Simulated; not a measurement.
# Eu6P8, a composed functional: a self-consistent calculation at fixed positions

Program: an electronic-structure code (development build), plane waves with its own PAW datasets. The cell is disordered. It was generated, and needn't be a real material.

## Input

Lengths are in Å, energies in eV and positions fractional. Keys for the starting density, mixing and convergence are left out.

```yaml
crystal:
  lattice:
    - [7.294707, 1.008064, 0.051965]
    - [0.544695, 5.681269, -0.217808]
    - [-0.743671, -1.241158, 8.716653]
  atoms:
    - { symbol: Eu, position: [0.474487, 0.618227, 0.198078] }
    - { symbol: Eu, position: [0.352615, 0.339557, 0.484098] }
    - { symbol: Eu, position: [0.641407, 0.475101, 0.785955] }
    - { symbol: Eu, position: [0.115522, 0.127706, 0.162559] }
    - { symbol: P, position: [0.685374, 0.855778, 0.614576] }
    - { symbol: P, position: [0.298204, 0.833537, 0.886169] }
    - { symbol: P, position: [0.842934, 0.530877, 0.073499] }
    - { symbol: P, position: [0.985237, 0.026794, 0.683391] }
    - { symbol: P, position: [0.117669, 0.635704, 0.013481] }
    - { symbol: P, position: [0.97911, 0.650008, 0.759019] }
    - { symbol: P, position: [0.731199, 0.429326, 0.448308] }
    - { symbol: P, position: [0.164959, 0.248391, 0.86201] }
    - { symbol: Eu, position: [0.677081, 0.029251, 0.017956] }
    - { symbol: Eu, position: [0.957783, 0.756851, 0.373874] }
kpoints:
  mp_grid: { grid: [3, 4, 2], shift: [0.0, 0.0, 0.0] }
magnetization:
  spin_polarized: false
scf:
  occupations: { method: fermi_dirac }
  lower_state_search: standard
hamiltonian:
  pseudopotentials: { kind: paw }
  xc: { exchange: r2scan, correlation: pbe }
basis:
  ecutwfc: 500
```

## Result

- Free energy: -58708.0825 eV per cell, -4193.4345 eV per atom (its zero depends on the PAW datasets)
- Energy extrapolated to zero smearing: -58707.7195 eV per cell
- Valence electrons: 142
- k-points at the start of the run: 14
- Spin: not polarised

Electrons near each atom are the smooth valence density's integral over a sphere (radii in Å: Eu 1.40, P 1.39). The spheres may overlap, only waves up to 11 Å⁻¹ are summed, and the values aren't ionic charges.

| Atom | Electrons |
|---|---|
| Eu 1 | 14.70 |
| Eu 2 | 14.68 |
| Eu 3 | 14.76 |
| Eu 4 | 14.79 |
| P 5 | 4.38 |
| P 6 | 4.56 |
| P 7 | 4.74 |
| P 8 | 4.49 |
| P 9 | 4.81 |
| P 10 | 4.54 |
| P 11 | 4.37 |
| P 12 | 4.60 |
| Eu 13 | 14.69 |
| Eu 14 | 14.71 |

Long-wave Fourier components of the smooth valence density, as its integral over the cell times exp(-iG·r), in electrons:

| h k l | d, Å | Re | Im |
|---|---|---|---|
| 0 0 1 | 8.669 | 11.2 | -13.3 |
| 1 0 0 | 7.155 | -1.74 | 6.82 |
| 1 0 -1 | 5.675 | 10.7 | 13.5 |
| 0 1 0 | 5.478 | -11.3 | 3.67 |
| 1 0 1 | 5.374 | -16.3 | 0.31 |
| 0 1 -1 | 5.030 | 7.19 | 5.98 |
| 1 1 0 | 4.893 | 6.75 | 5.07 |
| 1 1 -1 | 4.653 | 5.05 | -19.0 |
| 0 0 2 | 4.335 | -0.03 | -1.18 |
| 0 1 1 | 4.314 | 20.0 | -5.99 |
| 1 -1 0 | 3.955 | 30.7 | -7.12 |
| 1 1 1 | 3.954 | 6.53 | -17.3 |
| 1 0 -2 | 3.802 | 1.07 | -5.26 |
| 1 -1 1 | 3.728 | -6.58 | 6.21 |

This state isn't known to be the ground state.
